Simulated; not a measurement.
# Ba2Y2Ag2Se6, r2SCAN: a self-consistent calculation at fixed positions

Program: an electronic-structure code (development build), plane waves with its own PAW datasets. The cell is a known structure type with other elements put in, at an estimated volume. It was generated, and needn't be a real material.

## Input

Lengths are in Å, energies in eV and positions fractional. Keys for the starting density, mixing and convergence are left out.

```yaml
crystal:
  lattice:
    - [4.296479, 0.0, 0.0]
    - [2.148239, -7.128011, 0.0]
    - [0.0, 0.0, -10.878182]
  atoms:
    - { symbol: Ba, position: [0.75483, 0.49034, 0.75] }
    - { symbol: Ba, position: [0.24517, 0.50966, 0.25] }
    - { symbol: "Y", position: [0.0, 0.0, 0.0] }
    - { symbol: "Y", position: [0.0, 0.0, 0.5] }
    - { symbol: Ag, position: [0.46833, 0.06334, 0.75] }
    - { symbol: Ag, position: [0.53167, 0.93666, 0.25] }
    - { symbol: Se, position: [0.36053, 0.27894, 0.94967] }
    - { symbol: Se, position: [0.63947, 0.72106, 0.44967] }
    - { symbol: Se, position: [0.63947, 0.72106, 0.05033] }
    - { symbol: Se, position: [0.36053, 0.27894, 0.55033] }
    - { symbol: Se, position: [0.07954, 0.84092, 0.75] }
    - { symbol: Se, position: [0.92046, 0.15908, 0.25] }
kpoints:
  mp_grid: { grid: [5, 3, 2], shift: [0.5, 0.5, 0.5] }
magnetization:
  spin_polarized: false
scf:
  occupations: { method: fermi_dirac }
  lower_state_search: "off"
hamiltonian:
  pseudopotentials: { kind: paw }
  xc: r2scan
total_charge: -2
basis:
  ecutwfc: 500
```

## Result

- Free energy: -67724.5620 eV per cell, -5643.7135 eV per atom (its zero depends on the PAW datasets)
- Energy extrapolated to zero smearing: -67724.4621 eV per cell
- Valence electrons: 178
- k-points at the start of the run: 8
- Spin: not polarised

Electrons near each atom are the smooth valence density's integral over a sphere (radii in Å: Ba 1.40, Y 1.40, Ag 1.40, Se 1.40). The spheres may overlap, only waves up to 11 Å⁻¹ are summed, and the values aren't ionic charges.

| Atom | Electrons |
|---|---|
| Ba 1 | 7.38 |
| Ba 2 | 7.38 |
| Y 3 | 8.83 |
| Y 4 | 8.83 |
| Ag 5 | 18.17 |
| Ag 6 | 18.17 |
| Se 7 | 15.15 |
| Se 8 | 15.15 |
| Se 9 | 15.15 |
| Se 10 | 15.15 |
| Se 11 | 15.21 |
| Se 12 | 15.21 |

Long-wave Fourier components of the smooth valence density, as its integral over the cell times exp(-iG·r), in electrons:

| h k l | d, Å | Re | Im |
|---|---|---|---|
| 0 1 0 | 7.128 | 40.3 | 0.00 |
| 0 1 1 | 5.962 | 7.48 | 0.00 |
| 0 1 -1 | 5.962 | -7.48 | 0.00 |
| 0 0 2 | 5.439 | -12.6 | 0.00 |
| 0 1 2 | 4.324 | -24.6 | 0.00 |
| 0 1 -2 | 4.324 | -24.6 | 0.00 |
| 1 0 0 | 4.114 | -25.7 | 0.00 |
| 1 1 0 | 4.114 | -25.7 | 0.00 |
| 1 0 1 | 3.848 | 20.1 | 0.00 |
| 1 0 -1 | 3.848 | -20.1 | 0.00 |
| 1 1 1 | 3.848 | -20.1 | 0.00 |
| 1 1 -1 | 3.848 | 20.1 | 0.00 |
| 0 2 0 | 3.564 | -14.5 | 0.00 |
| 0 2 1 | 3.387 | -8.09 | 0.00 |

This state isn't known to be the ground state.
